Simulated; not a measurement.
# Rb2NaCrF6, PBE +U: a self-consistent calculation at fixed positions

Program: an electronic-structure code (development build), plane waves with its own PAW datasets. The cell is a slab in vacuum. It was generated, and needn't be a real material.

## Input

Lengths are in Å, energies in eV and positions fractional. Keys for the starting density, mixing and convergence are left out.

```yaml
crystal:
  lattice:
    - [5.879764, 0.0, 0.0]
    - [-2.91429, -5.220267, 0.0]
    - [0.0, 0.0, 16.615794]
  atoms:
    - { symbol: Rb, position: [0.435352, 0.513983, 0.181881] }
    - { symbol: Rb, position: [0.799402, 0.19384, 0.038365] }
    - { symbol: Na, position: [0.781597, 0.196154, 0.270787] }
    - { symbol: Cr, position: [0.099064, 0.871691, 0.102008], spin: 3.0 }
    - { symbol: F, position: [0.386201, 0.032576, 0.181631] }
    - { symbol: F, position: [0.934958, 0.033728, 0.179503] }
    - { symbol: F, position: [0.793912, 0.71134, 0.042348] }
    - { symbol: F, position: [0.286762, 0.707841, 0.04621] }
    - { symbol: F, position: [0.270848, 0.202504, 0.026769] }
    - { symbol: F, position: [0.958937, 0.571005, 0.18558] }
kpoints:
  mp_grid: { grid: [4, 4, 1], shift: [0.0, 0.5, 0.0] }
magnetization:
  spin_polarized: true
scf:
  occupations: { method: fermi_dirac }
hamiltonian:
  pseudopotentials: { kind: paw }
  xc: pbe
  hubbard:
    sites: [{ species: Cr, l: d, u_eff: 5.31 }]
    projectors: all-electron-ortho-atomic
basis:
  ecutwfc: 420
```

## Result

- Free energy: -16254.9851 eV per cell, -1625.4985 eV per atom (its zero depends on the PAW datasets)
- Energy extrapolated to zero smearing: -16254.9851 eV per cell
- Valence electrons: 83
- k-points at the start of the run: 8
- Spin: collinear
- Total spin moment of the cell: about 3.0 μB

Electrons near each atom are the smooth valence density's integral over a sphere (radii in Å: Rb 1.40, Na 1.40, Cr 1.40, F 0.96). The spheres may overlap, only waves up to 11 Å⁻¹ are summed, and the values aren't ionic charges. The spin moments are the program's own, from other spheres that don't overlap.

| Atom | Electrons | Spin moment, μB |
|---|---|---|
| Rb 1 | 7.46 | 0.00 |
| Rb 2 | 7.46 | 0.00 |
| Na 3 | 8.20 | 0.00 |
| Cr 4 | 13.44 | 2.41 |
| F 5 | 6.71 | 0.00 |
| F 6 | 6.70 | -0.01 |
| F 7 | 6.72 | 0.01 |
| F 8 | 6.67 | -0.03 |
| F 9 | 6.65 | -0.03 |
| F 10 | 6.69 | -0.01 |

Eigenvalues of the Hubbard occupation matrices (spin up; spin down):

- Cr 4 3d: 0.25 0.27 0.98 0.98 0.98; 0.06 0.07 0.08 0.15 0.19

Long-wave Fourier components of the smooth valence density, as the integral over the cell of the density times exp(-iG·r), in electrons:

| h k l | d, Å | Re | Im |
|---|---|---|---|
| 0 0 1 | 16.616 | 51.2 | -50.9 |
| 0 0 2 | 8.308 | 2.02 | -45.2 |
| 0 0 3 | 5.539 | -7.06 | -13.5 |
| 0 1 0 | 5.220 | 11.9 | 2.11 |
| 1 0 0 | 5.134 | 13.8 | -2.30 |
| 1 -1 0 | 5.112 | -2.08 | -8.99 |
| 0 1 1 | 4.980 | 6.77 | 0.26 |
| 0 1 -1 | 4.980 | 7.90 | 15.4 |
| 1 0 1 | 4.905 | 10.4 | -16.7 |
| 1 0 -1 | 4.905 | 7.75 | 0.96 |
| 1 -1 1 | 4.886 | -0.73 | -5.25 |
| 1 -1 -1 | 4.886 | 8.90 | -13.7 |
| 0 1 2 | 4.420 | 12.0 | 0.79 |
| 0 1 -2 | 4.420 | -11.1 | 15.7 |

This state isn't known to be the ground state.
